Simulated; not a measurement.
# K4P4Na2Pb2, r2SCAN: a self-consistent calculation at fixed positions

Program: an electronic-structure code (development build), plane waves with its own PAW datasets. The cell is a known structure type with other elements put in, at an estimated volume, with no exact symmetry. It was generated, and needn't be a real material.

## Input

Lengths are in Å, energies in eV and positions fractional. Keys for the starting density, mixing and convergence are left out.

```yaml
crystal:
  lattice:
    - [0.04113522, 0.01304871, 6.76784956]
    - [6.86913898, 0.01054408, 0.04126836]
    - [3.42581429, 7.69134182, -3.3486262]
  atoms:
    - { symbol: K, position: [0.845146, 0.375309, 0.64885] }
    - { symbol: K, position: [0.200494, 0.573678, 0.375511] }
    - { symbol: K, position: [0.670236, 0.071352, 0.336985] }
    - { symbol: K, position: [0.307848, 0.960623, 0.63145] }
    - { symbol: P, position: [0.588507, 0.602371, 0.187846] }
    - { symbol: P, position: [0.408677, 0.40051, 0.795233] }
    - { symbol: P, position: [0.896495, 0.805803, 0.802734] }
    - { symbol: P, position: [0.108077, 0.205081, 0.192051] }
    - { symbol: Na, position: [0.243411, 0.012375, 0.007407] }
    - { symbol: Na, position: [0.736852, 0.009869, 0.01296] }
    - { symbol: Pb, position: [0.761216, 0.52375, 0.002201] }
    - { symbol: Pb, position: [0.31373, 0.504673, 0.02649] }
kpoints:
  mp_grid: { grid: [3, 3, 3], shift: [0.5, 0.5, 0.5] }
magnetization:
  spin_polarized: false
scf:
  occupations: { method: fermi_dirac }
  lower_state_search: "off"
hamiltonian:
  pseudopotentials: { kind: paw }
  xc: r2scan
basis:
  ecutwfc: 500
```

## Result

- Free energy: -36027.6989 eV per cell, -3002.3082 eV per atom (its zero depends on the PAW datasets)
- Energy extrapolated to zero smearing: -36027.6250 eV per cell
- Valence electrons: 102
- k-points at the start of the run: 14
- Spin: not polarised

Electrons near each atom are the smooth valence density's integral over a sphere (radii in Å: K 1.40, P 1.39, Na 1.40, Pb 1.40). The spheres may overlap, only waves up to 11 Å⁻¹ are summed, and the values aren't ionic charges.

| Atom | Electrons |
|---|---|
| K 1 | 7.82 |
| K 2 | 7.83 |
| K 3 | 7.84 |
| K 4 | 7.82 |
| P 5 | 4.81 |
| P 6 | 4.33 |
| P 7 | 4.33 |
| P 8 | 4.35 |
| Na 9 | 8.28 |
| Na 10 | 8.27 |
| Pb 11 | 12.19 |
| Pb 12 | 12.32 |

Long-wave Fourier components of the smooth valence density, as its integral over the cell times exp(-iG·r), in electrons:

| h k l | d, Å | Re | Im |
|---|---|---|---|
| 0 0 1 | 7.692 | 27.7 | -3.14 |
| 0 1 1 | 6.279 | -9.28 | 3.42 |
| 0 1 0 | 6.265 | -9.30 | -2.49 |
| 1 0 0 | 6.203 | -4.25 | -0.71 |
| 1 0 -1 | 6.186 | -3.24 | 0.15 |
| 1 1 0 | 4.850 | 2.98 | -0.52 |
| 1 -1 -1 | 4.792 | 3.78 | -1.14 |
| 0 1 2 | 4.115 | -7.84 | 2.92 |
| 1 1 1 | 4.112 | 10.7 | -1.18 |
| 0 1 -1 | 4.103 | -5.65 | 0.83 |
| 1 0 1 | 4.095 | -4.71 | 6.29 |
| 1 1 -1 | 4.094 | -9.12 | -0.55 |
| 1 0 -2 | 4.080 | -0.04 | -1.99 |
| 1 -1 0 | 4.068 | -3.94 | 1.36 |

This state isn't known to be the ground state.
